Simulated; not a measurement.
# NbMg2Ge2, r2SCAN with spin-orbit coupling: a self-consistent calculation at fixed positions

Program: an electronic-structure code (development build), plane waves with its own PAW datasets. The cell is a known structure type with other elements put in, then strained and with its atoms displaced. It was generated, and needn't be a real material.

## Input

Lengths are in Å, energies in eV and positions fractional. Keys for the starting density, mixing and convergence are left out.

```yaml
crystal:
  lattice:
    - [2.182461, 3.495452, -0.088016]
    - [-1.857139, 3.307627, -0.105672]
    - [0.029005, -0.183714, 6.930559]
  atoms:
    - { symbol: Nb, position: [0.006554, 0.010446, 0.010024], spin: 1, spin_axis: [0.00418, -0.0265, 0.99964] }
    - { symbol: Mg, position: [0.34372, 0.391586, 0.626796] }
    - { symbol: Mg, position: [0.670456, 0.653823, 0.365605] }
    - { symbol: Ge, position: [0.348273, 0.398686, 0.246041] }
    - { symbol: Ge, position: [0.717888, 0.61882, 0.772891] }
kpoints:
  mp_grid: { grid: [5, 5, 3], shift: [0.0, 0.5, 0.5] }
magnetization:
  noncollinear: true
  spin_orbit: true
scf:
  occupations: { method: fermi_dirac }
hamiltonian:
  pseudopotentials: { kind: paw_fr }
  xc: r2scan
basis:
  ecutwfc: 500
```

## Result

- Free energy: -17009.9259 eV per cell, -3401.9852 eV per atom (its zero depends on the PAW datasets)
- Energy extrapolated to zero smearing: -17009.8962 eV per cell
- Valence electrons: 61
- k-points at the start of the run: 75
- Spin: spinor wavefunctions
- Total spin moment of the cell: about (0.0, 0.0, 0.6) μB

Electrons near each atom are the smooth valence density's integral over a sphere (radii in Å: Nb 1.40, Mg 1.40, Ge 1.40). The spheres may overlap, only waves up to 11 Å⁻¹ are summed, and the values aren't ionic charges. The spin moments are the program's own, under a smooth weight round each atom that overlaps its neighbours', so an atom can show some of a neighbour's spin and they needn't add up to the total.

| Atom | Electrons | Spin moment (x, y, z), μB |
|---|---|---|
| Nb 1 | 11.07 | 0.00, -0.01, 0.39 |
| Mg 2 | 9.26 | 0.00, 0.00, 0.00 |
| Mg 3 | 9.42 | 0.00, 0.00, 0.00 |
| Ge 4 | 13.38 | 0.00, 0.00, -0.01 |
| Ge 5 | 13.25 | 0.00, 0.00, -0.02 |

Long-wave Fourier components of the smooth valence density, as its integral over the cell times exp(-iG·r), in electrons:

| h k l | d, Å | Re | Im |
|---|---|---|---|
| 0 0 1 | 6.922 | 0.99 | -1.14 |
| 1 0 0 | 3.614 | -8.28 | 1.80 |
| 0 0 2 | 3.461 | -14.1 | 1.46 |
| 1 1 0 | 3.386 | -1.99 | 1.47 |
| 0 1 0 | 3.325 | -18.4 | 1.81 |
| 1 0 -1 | 3.228 | 21.0 | -2.23 |
| 1 0 1 | 3.180 | 2.94 | 4.04 |
| 1 1 -1 | 3.111 | 0.38 | 0.97 |
| 0 1 -1 | 3.042 | 17.0 | 0.20 |
| 1 1 1 | 2.977 | 16.5 | -5.67 |
| 0 1 1 | 2.954 | 7.14 | -0.96 |
| 1 0 -2 | 2.523 | 26.3 | -1.43 |
| 1 1 -2 | 2.491 | -4.63 | 2.66 |
| 1 0 2 | 2.477 | -1.49 | -2.23 |

This state isn't known to be the ground state.
